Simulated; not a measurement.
# I2Sn2, PBE: a self-consistent calculation at fixed positions

Program: an electronic-structure code (development build), plane waves with its own PAW datasets. The cell is a known structure type with other elements put in, at an estimated volume. It was generated, and needn't be a real material.

## Input

Lengths are in Å, energies in eV and positions fractional. Keys for the starting density, mixing and convergence are left out.

```yaml
crystal:
  lattice:
    - [5.1306, 0.0, 0.0]
    - [-2.5653, 4.443235, 0.0]
    - [0.0, 0.0, 6.227741]
  atoms:
    - { symbol: I, position: [0.0, 0.0, 0.0] }
    - { symbol: I, position: [0.0, 0.0, 0.5] }
    - { symbol: Sn, position: [0.33333, 0.66667, 0.25] }
    - { symbol: Sn, position: [0.66666, 0.33333, 0.75] }
kpoints:
  mp_grid: { grid: [4, 4, 3], shift: [0.0, 0.0, 0.5] }
magnetization:
  spin_polarized: false
scf:
  occupations: { method: gaussian, width: 0.2734 }
  lower_state_search: "off"
hamiltonian:
  pseudopotentials: { kind: paw }
  xc: pbe
basis:
  ecutwfc: 420
```

## Result

- Free energy: -27072.0570 eV per cell, -6768.0143 eV per atom (its zero depends on the PAW datasets)
- Energy extrapolated to zero smearing: -27071.9743 eV per cell
- Valence electrons: 62
- k-points at the start of the run: 8
- Spin: not polarised

Electrons near each atom are the smooth valence density's integral over a sphere (radii in Å: I 1.40, Sn 1.40). The spheres may overlap, only waves up to 11 Å⁻¹ are summed, and the values aren't ionic charges.

| Atom | Electrons |
|---|---|
| I 1 | 15.09 |
| I 2 | 15.09 |
| Sn 3 | 12.00 |
| Sn 4 | 12.00 |

Long-wave Fourier components of the smooth valence density, as its integral over the cell times exp(-iG·r), in electrons:

| h k l | d, Å | Re | Im |
|---|---|---|---|
| 0 1 0 | 4.443 | 15.7 | 0.00 |
| 1 0 0 | 4.443 | 15.7 | 0.00 |
| 1 -1 0 | 4.443 | 15.7 | 0.00 |
| 0 1 1 | 3.617 | 16.1 | 0.00 |
| 0 1 -1 | 3.617 | -16.1 | 0.00 |
| 1 0 1 | 3.617 | -16.1 | 0.00 |
| 1 0 -1 | 3.617 | 16.1 | 0.00 |
| 1 -1 1 | 3.617 | 16.1 | 0.00 |
| 1 -1 -1 | 3.617 | -16.1 | 0.00 |
| 0 0 2 | 3.114 | 4.18 | 0.00 |
| 1 1 0 | 2.565 | 31.4 | 0.00 |
| 1 -2 0 | 2.565 | 31.4 | 0.00 |
| 2 -1 0 | 2.565 | 31.4 | 0.00 |
| 0 1 2 | 2.550 | 24.2 | 0.00 |

This state isn't known to be the ground state.
